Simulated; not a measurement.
# Ag2SnLi, r2SCAN: a self-consistent calculation at fixed positions

Program: an electronic-structure code (development build), plane waves with its own PAW datasets. The cell is disordered. It was generated, and needn't be a real material.

## Input

Lengths are in Å, energies in eV and positions fractional. Keys for the starting density, mixing and convergence are left out.

```yaml
crystal:
  lattice:
    - [4.688414, 0.569008, 0.93693]
    - [-0.136646, 4.342812, -0.486393]
    - [-0.103296, -0.077988, 3.784775]
  atoms:
    - { symbol: Ag, position: [0.716717, 0.754749, 0.518286] }
    - { symbol: Ag, position: [0.307545, 0.96977, 0.14359] }
    - { symbol: Sn, position: [0.810268, 0.239221, 0.005812] }
    - { symbol: Li, position: [0.216106, 0.512582, 0.637085] }
kpoints:
  mp_grid: { grid: [4, 4, 5], shift: [0.5, 0.0, 0.0] }
magnetization:
  spin_polarized: false
scf:
  occupations: { method: gaussian, width: 0.0147 }
  lower_state_search: "off"
hamiltonian:
  pseudopotentials: { kind: paw }
  xc: r2scan
basis:
  ecutwfc: 500
```

## Result

- Free energy: -21451.3851 eV per cell, -5362.8463 eV per atom (its zero depends on the PAW datasets)
- Energy extrapolated to zero smearing: -21451.3849 eV per cell
- Valence electrons: 55
- k-points at the start of the run: 40
- Spin: not polarised

Electrons near each atom are the smooth valence density's integral over a sphere (radii in Å: Ag 1.40, Sn 1.40, Li 1.40). The spheres may overlap, only waves up to 11 Å⁻¹ are summed, and the values aren't ionic charges.

| Atom | Electrons |
|---|---|
| Ag 1 | 18.15 |
| Ag 2 | 18.11 |
| Sn 3 | 12.29 |
| Li 4 | 2.72 |

Long-wave Fourier components of the smooth valence density, as the integral over the cell of the density times exp(-iG·r), in electrons:

| h k l | d, Å | Re | Im |
|---|---|---|---|
| 1 0 0 | 4.730 | -4.40 | 8.59 |
| 0 1 0 | 4.317 | 14.1 | 8.05 |
| 0 0 1 | 3.696 | 2.87 | -8.41 |
| 1 1 0 | 3.340 | -7.51 | -16.6 |
| 1 0 1 | 3.198 | -6.73 | -7.76 |
| 1 -1 0 | 3.056 | -2.25 | -2.57 |
| 0 1 -1 | 3.031 | 9.11 | -8.30 |
| 1 0 -1 | 2.692 | 10.6 | -13.2 |
| 1 -1 1 | 2.653 | -30.0 | -0.83 |
| 0 1 1 | 2.627 | 8.19 | -27.1 |
| 1 1 1 | 2.494 | 6.54 | -8.01 |
| 1 1 -1 | 2.462 | 25.1 | -7.56 |
| 2 0 0 | 2.365 | -23.0 | 6.31 |
| 2 0 1 | 2.173 | 6.71 | 15.5 |

This state isn't known to be the ground state.
